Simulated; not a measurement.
# Ba3Bi3Na3, HSE06: a self-consistent calculation at fixed positions

Program: an electronic-structure code (development build), plane waves with its own PAW datasets. The cell is strained, with displaced atoms. It was generated, and needn't be a real material.

## Input

Lengths are in Å, energies in eV and positions fractional. Keys for the starting density, mixing and convergence are left out.

```yaml
crystal:
  lattice:
    - [4.152765, 7.165123, -0.001304]
    - [-4.131348, 7.152757, 0.002984]
    - [-0.002541, 0.000575, 4.893024]
  atoms:
    - { symbol: Ba, position: [0.436177, 0.571881, 0.988663] }
    - { symbol: Ba, position: [0.589063, 0.001644, 0.993384] }
    - { symbol: Ba, position: [0.016784, 0.384497, 0.002809] }
    - { symbol: Bi, position: [0.99611, 0.991717, 0.999293] }
    - { symbol: Na, position: [0.251311, 0.981233, 0.525451] }
    - { symbol: Na, position: [0.985623, 0.770263, 0.516555] }
    - { symbol: Na, position: [0.737043, 0.267122, 0.47673] }
    - { symbol: Bi, position: [0.657585, 0.699475, 0.473214] }
    - { symbol: Bi, position: [0.31732, 0.350601, 0.42737] }
kpoints:
  mp_grid: { grid: [2, 2, 2], shift: [0, 0, 0] }
magnetization:
  spin_polarized: false
scf:
  occupations: { method: cold, width: 0.0408 }
hamiltonian:
  pseudopotentials: { kind: paw }
  xc: hse06
basis:
  ecutwfc: 420
```

## Result

The hybrid ran on the mesh above. Its free energy and density were then corrected to a 3×3×4 mesh, by adding the change that a PBE run showed between the two meshes.

- Free energy: -59530.4701 eV per cell, -6614.4967 eV per atom (its zero depends on the PAW datasets)
- Valence electrons: 102
- k-points at the start of the run: 8
- Spin: not polarised

Electrons near each atom are the smooth valence density's integral over a sphere (radii in Å: Ba 1.40, Bi 1.40, Na 1.40). The spheres may overlap, only waves up to 11 Å⁻¹ are summed, and the values aren't ionic charges.

| Atom | Electrons |
|---|---|
| Ba 1 | 7.39 |
| Ba 2 | 7.41 |
| Ba 3 | 7.40 |
| Bi 4 | 13.04 |
| Na 5 | 8.34 |
| Na 6 | 8.36 |
| Na 7 | 8.32 |
| Bi 8 | 13.08 |
| Bi 9 | 13.08 |

Long-wave Fourier components of the smooth valence density, as the integral over the cell of the density times exp(-iG·r), in electrons:

| h k l | d, Å | Re | Im |
|---|---|---|---|
| 1 0 0 | 7.180 | 1.91 | 0.33 |
| 0 1 0 | 7.161 | 4.55 | 1.72 |
| 1 1 0 | 7.159 | 2.67 | 1.31 |
| 0 0 1 | 4.893 | -14.6 | -5.60 |
| 1 -1 0 | 4.142 | 20.1 | -0.48 |
| 2 1 0 | 4.141 | 16.2 | 5.78 |
| 1 2 0 | 4.130 | 16.4 | -6.18 |
| 1 0 -1 | 4.045 | 9.85 | -3.38 |
| 0 1 1 | 4.042 | 4.20 | 0.83 |
| 1 0 1 | 4.042 | 8.70 | 2.87 |
| 1 1 1 | 4.040 | 12.5 | 3.07 |
| 1 1 -1 | 4.039 | 6.74 | -2.46 |
| 0 1 -1 | 4.038 | 12.7 | -8.44 |
| 2 0 0 | 3.590 | 1.88 | -2.66 |

This state isn't known to be the ground state.
